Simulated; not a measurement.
# Sr8Pd4O12, LDA: a self-consistent calculation at fixed positions

Program: an electronic-structure code (development build), plane waves with its own PAW datasets. The cell is strained, with displaced atoms. It was generated, and needn't be a real material.

## Input

Lengths are in Å, energies in eV and positions fractional. Keys for the starting density, mixing and convergence are left out.

```yaml
crystal:
  lattice:
    - [-0.009459, 7.291271, -0.011148]
    - [8.080881, -0.010596, -0.048121]
    - [2.056764, 1.830266, -6.444665]
  atoms:
    - { symbol: Sr, position: [0.195011, 0.181144, 0.281509] }
    - { symbol: Sr, position: [0.16243, 0.690221, 0.305981] }
    - { symbol: Sr, position: [0.662238, 0.187438, 0.297498] }
    - { symbol: Sr, position: [0.6621, 0.659073, 0.305718] }
    - { symbol: Sr, position: [0.318313, 0.316244, 0.707514] }
    - { symbol: Sr, position: [0.31909, 0.821632, 0.711877] }
    - { symbol: Sr, position: [0.814841, 0.329683, 0.709347] }
    - { symbol: Sr, position: [0.831529, 0.819442, 0.726773] }
    - { symbol: Pd, position: [0.002396, 0.992279, 0.004017] }
    - { symbol: Pd, position: [0.003096, 0.507839, 0.003374] }
    - { symbol: Pd, position: [0.509665, 0.99264, 0.011987] }
    - { symbol: Pd, position: [0.505901, 0.492035, 0.999896] }
    - { symbol: O, position: [0.996685, 0.251357, 0.995788] }
    - { symbol: O, position: [0.003593, 0.757686, 0.008616] }
    - { symbol: O, position: [0.505858, 0.253296, 0.005666] }
    - { symbol: O, position: [0.504455, 0.755976, 0.990934] }
    - { symbol: O, position: [0.085983, 0.085289, 0.679427] }
    - { symbol: O, position: [0.071913, 0.573465, 0.671816] }
    - { symbol: O, position: [0.568426, 0.081823, 0.691] }
    - { symbol: O, position: [0.579161, 0.574558, 0.676451] }
    - { symbol: O, position: [0.414534, 0.417112, 0.328043] }
    - { symbol: O, position: [0.40915, 0.920642, 0.331371] }
    - { symbol: O, position: [0.92493, 0.421904, 0.330733] }
    - { symbol: O, position: [0.939609, 0.928933, 0.31002] }
kpoints:
  mp_grid: { grid: [3, 3, 3], shift: [0.5, 0.0, 0.0] }
magnetization:
  spin_polarized: false
scf:
  occupations: { method: fermi_dirac }
  lower_state_search: "off"
hamiltonian:
  pseudopotentials: { kind: paw }
  xc: lda
basis:
  ecutwfc: 420
```

## Result

- Free energy: -61616.2585 eV per cell, -2567.3441 eV per atom (its zero depends on the PAW datasets)
- Energy extrapolated to zero smearing: -61616.1736 eV per cell
- Valence electrons: 224
- k-points at the start of the run: 14
- Spin: not polarised

Electrons near each atom are the smooth valence density's integral over a sphere (radii in Å: Sr 1.40, Pd 1.40, O 0.95). The spheres may overlap, only waves up to 11 Å⁻¹ are summed, and the values aren't ionic charges.

| Atom | Electrons |
|---|---|
| Sr 1 | 8.11 |
| Sr 2 | 8.14 |
| Sr 3 | 8.09 |
| Sr 4 | 8.10 |
| Sr 5 | 8.11 |
| Sr 6 | 8.10 |
| Sr 7 | 8.12 |
| Sr 8 | 8.08 |
| Pd 9 | 17.76 |
| Pd 10 | 17.42 |
| Pd 11 | 17.57 |
| Pd 12 | 17.59 |
| O 13 | 5.60 |
| O 14 | 5.72 |
| O 15 | 5.70 |
| O 16 | 5.64 |
| O 17 | 5.56 |
| O 18 | 5.57 |
| O 19 | 5.56 |
| O 20 | 5.57 |
| O 21 | 5.58 |
| O 22 | 5.58 |
| O 23 | 5.55 |
| O 24 | 5.58 |

Long-wave Fourier components of the smooth valence density, as the integral over the cell of the density times exp(-iG·r), in electrons:

| h k l | d, Å | Re | Im |
|---|---|---|---|
| 0 1 0 | 7.683 | -0.95 | 0.16 |
| 1 0 0 | 7.009 | -0.55 | -1.25 |
| 0 0 1 | 6.429 | 50.3 | -1.02 |
| 0 1 1 | 5.916 | 2.28 | 0.28 |
| 1 0 1 | 5.563 | -0.74 | 3.48 |
| 1 -1 0 | 5.420 | 0.00 | -7.18 |
| 1 1 1 | 5.002 | 1.05 | 2.41 |
| 1 1 0 | 4.965 | 0.55 | 0.86 |
| 0 1 -1 | 4.316 | 2.99 | 2.46 |
| 1 0 -1 | 4.197 | 2.09 | 2.15 |
| 1 -1 -1 | 4.156 | 3.59 | 0.19 |
| 1 -1 1 | 4.133 | -0.68 | 0.93 |
| 0 2 1 | 3.868 | 26.4 | 2.71 |
| 0 2 0 | 3.841 | 26.5 | 4.04 |

This state isn't known to be the ground state.
